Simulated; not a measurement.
# La8N4Cd20, PBE: a self-consistent calculation at fixed positions

Program: an electronic-structure code (development build), plane waves with its own PAW datasets. The cell is disordered. It was generated, and needn't be a real material.

## Input

Lengths are in Å, energies in eV and positions fractional. Keys for the starting density, mixing and convergence are left out.

```yaml
crystal:
  lattice:
    - [7.845357, -3.258475, 1.908174]
    - [0.217518, 9.990274, 0.477957]
    - [0.722228, -1.153406, 10.605007]
  atoms:
    - { symbol: La, position: [0.124472, 0.404208, 0.789657] }
    - { symbol: La, position: [0.813201, 0.155527, 0.655607] }
    - { symbol: La, position: [0.394017, 0.094209, 0.269606] }
    - { symbol: La, position: [0.046025, 0.862135, 0.535039] }
    - { symbol: La, position: [0.086805, 0.008536, 0.093555] }
    - { symbol: La, position: [0.198218, 0.439295, 0.438662] }
    - { symbol: La, position: [0.771899, 0.276567, 0.364487] }
    - { symbol: La, position: [0.614375, 0.301849, 0.95556] }
    - { symbol: "N", position: [0.134772, 0.150404, 0.474566] }
    - { symbol: "N", position: [0.463887, 0.472839, 0.86197] }
    - { symbol: "N", position: [0.942064, 0.046036, 0.411414] }
    - { symbol: "N", position: [0.632807, 0.991632, 0.31365] }
    - { symbol: Cd, position: [0.330265, 0.761109, 0.316308] }
    - { symbol: Cd, position: [0.687056, 0.840478, 0.491071] }
    - { symbol: Cd, position: [0.556886, 0.964743, 0.9216] }
    - { symbol: Cd, position: [0.502648, 0.54149, 0.576501] }
    - { symbol: Cd, position: [0.835174, 0.613636, 0.384261] }
    - { symbol: Cd, position: [0.42064, 0.697499, 0.807685] }
    - { symbol: Cd, position: [0.905288, 0.70412, 0.992113] }
    - { symbol: Cd, position: [0.758761, 0.787245, 0.822756] }
    - { symbol: Cd, position: [0.671198, 0.755481, 0.228002] }
    - { symbol: Cd, position: [0.472925, 0.558915, 0.077367] }
    - { symbol: Cd, position: [0.344023, 0.148359, 0.802644] }
    - { symbol: Cd, position: [0.144637, 0.340338, 0.140722] }
    - { symbol: Cd, position: [0.911169, 0.448979, 0.085904] }
    - { symbol: Cd, position: [0.122353, 0.71023, 0.14988] }
    - { symbol: Cd, position: [0.757459, 0.463247, 0.642123] }
    - { symbol: Cd, position: [0.382624, 0.896419, 0.651311] }
    - { symbol: Cd, position: [0.986608, 0.062708, 0.842056] }
    - { symbol: Cd, position: [0.584826, 0.455809, 0.262477] }
    - { symbol: Cd, position: [0.383686, 0.242984, 0.546094] }
    - { symbol: Cd, position: [0.778912, 0.116389, 0.090891] }
kpoints:
  mp_grid: { grid: [3, 2, 2], shift: [0.5, 0.0, 0.5] }
magnetization:
  spin_polarized: false
scf:
  occupations: { method: gaussian, width: 0.188 }
  lower_state_search: "off"
hamiltonian:
  pseudopotentials: { kind: paw }
  xc: pbe
basis:
  ecutwfc: 420
```

## Result

- Free energy: -216621.0706 eV per cell, -6769.4085 eV per atom (its zero depends on the PAW datasets)
- Energy extrapolated to zero smearing: -216620.8701 eV per cell
- Valence electrons: 508
- k-points at the start of the run: 6
- Spin: not polarised

Electrons near each atom are the smooth valence density's integral over a sphere (radii in Å: La 1.40, N 1.02, Cd 1.40). The spheres may overlap, only waves up to 11 Å⁻¹ are summed, and the values aren't ionic charges.

| Atom | Electrons |
|---|---|
| La 1 | 8.19 |
| La 2 | 8.23 |
| La 3 | 8.22 |
| La 4 | 8.17 |
| La 5 | 8.19 |
| La 6 | 8.19 |
| La 7 | 8.24 |
| La 8 | 8.22 |
| N 9 | 4.51 |
| N 10 | 4.39 |
| N 11 | 4.42 |
| N 12 | 4.43 |
| Cd 13 | 18.78 |
| Cd 14 | 18.74 |
| Cd 15 | 18.75 |
| Cd 16 | 18.82 |
| Cd 17 | 18.84 |
| Cd 18 | 18.75 |
| Cd 19 | 18.77 |
| Cd 20 | 18.77 |
| Cd 21 | 18.76 |
| Cd 22 | 18.73 |
| Cd 23 | 18.76 |
| Cd 24 | 18.76 |
| Cd 25 | 18.90 |
| Cd 26 | 18.75 |
| Cd 27 | 18.70 |
| Cd 28 | 18.68 |
| Cd 29 | 18.85 |
| Cd 30 | 18.87 |
| Cd 31 | 18.80 |
| Cd 32 | 18.80 |

Long-wave Fourier components of the smooth valence density, as its integral over the cell times exp(-iG·r), in electrons:

| h k l | d, Å | Re | Im |
|---|---|---|---|
| 0 0 1 | 10.118 | 22.9 | -12.6 |
| 0 1 0 | 9.380 | -22.4 | 41.0 |
| 1 0 0 | 7.751 | -44.2 | 43.0 |
| 1 0 1 | 7.393 | 49.9 | -18.4 |
| 1 -1 0 | 7.339 | 38.9 | 8.22 |
| 0 1 1 | 7.082 | 20.7 | 45.3 |
| 1 -1 1 | 6.834 | -21.5 | 44.5 |
| 0 1 -1 | 6.692 | -9.54 | -45.1 |
| 1 0 -1 | 5.382 | 23.8 | 33.6 |
| 1 -1 -1 | 5.326 | -17.7 | 4.36 |
| 1 1 0 | 5.167 | -19.0 | -32.3 |
| 1 1 1 | 5.136 | 15.3 | 13.4 |
| 0 0 2 | 5.059 | -5.98 | -19.7 |
| 1 0 2 | 5.033 | 13.9 | 13.2 |

This state isn't known to be the ground state.
